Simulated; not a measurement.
# LaNi3, a composed functional: a self-consistent calculation at fixed positions

Program: an electronic-structure code (development build), plane waves with its own PAW datasets. The cell is a known structure type with other elements put in, then strained and with its atoms displaced. It was generated, and needn't be a real material.

## Input

Lengths are in Å, energies in eV and positions fractional. Keys for the starting density, mixing and convergence are left out.

```yaml
crystal:
  lattice:
    - [4.034367, -0.011602, 0.003531]
    - [-0.011602, 4.060169, 0.00452]
    - [0.003531, 0.00452, 4.056143]
  atoms:
    - { symbol: La, position: [0.968976, 0.958229, 0.963973] }
    - { symbol: Ni, position: [0.024376, 0.489294, 0.507956] }
    - { symbol: Ni, position: [0.558008, 0.974114, 0.444234] }
    - { symbol: Ni, position: [0.517282, 0.501401, 0.071738] }
kpoints:
  mp_grid: { grid: [3, 3, 3], shift: [0, 0, 0] }
magnetization:
  spin_polarized: false
scf:
  occupations: { method: fermi_dirac, width: 0.1354 }
hamiltonian:
  pseudopotentials: { kind: paw }
  xc:
    exchange: pbe
    correlation: pbe
    exx: { coeff: 0.24, omega: 0.254 }
basis:
  ecutwfc: 420
```

## Result

The hybrid ran on the mesh above. Its free energy and density were then corrected to a 5×5×5 mesh, by adding the change that a PBE run showed between the two meshes.

- Free energy: -23767.3246 eV per cell, -5941.8311 eV per atom (its zero depends on the PAW datasets)
- Valence electrons: 65
- k-points at the start of the run: 14
- Spin: not polarised

Electrons near each atom are the smooth valence density's integral over a sphere (radii in Å: La 1.40, Ni 1.38). The spheres may overlap, only waves up to 11 Å⁻¹ are summed, and the values aren't ionic charges.

| Atom | Electrons |
|---|---|
| La 1 | 8.46 |
| Ni 2 | 17.53 |
| Ni 3 | 17.66 |
| Ni 4 | 17.61 |

Long-wave Fourier components of the smooth valence density, as its integral over the cell times exp(-iG·r), in electrons:

| h k l | d, Å | Re | Im |
|---|---|---|---|
| 0 1 0 | 4.060 | -9.70 | 3.20 |
| 0 0 1 | 4.056 | -10.1 | -9.87 |
| 1 0 0 | 4.034 | -8.52 | 6.01 |
| 0 1 1 | 2.873 | -7.00 | 1.30 |
| 1 -1 0 | 2.870 | -7.61 | 8.10 |
| 0 1 -1 | 2.866 | -8.27 | -1.48 |
| 1 0 1 | 2.863 | -7.68 | 11.1 |
| 1 0 -1 | 2.858 | -12.2 | -12.0 |
| 1 1 0 | 2.854 | -9.84 | 3.88 |
| 1 -1 -1 | 2.343 | 32.6 | -7.74 |
| 1 -1 1 | 2.342 | 35.5 | -11.1 |
| 1 1 1 | 2.337 | 35.2 | -4.80 |
| 1 1 -1 | 2.331 | 35.3 | -2.30 |
| 0 2 0 | 2.030 | 32.6 | 5.38 |

This state isn't known to be the ground state.
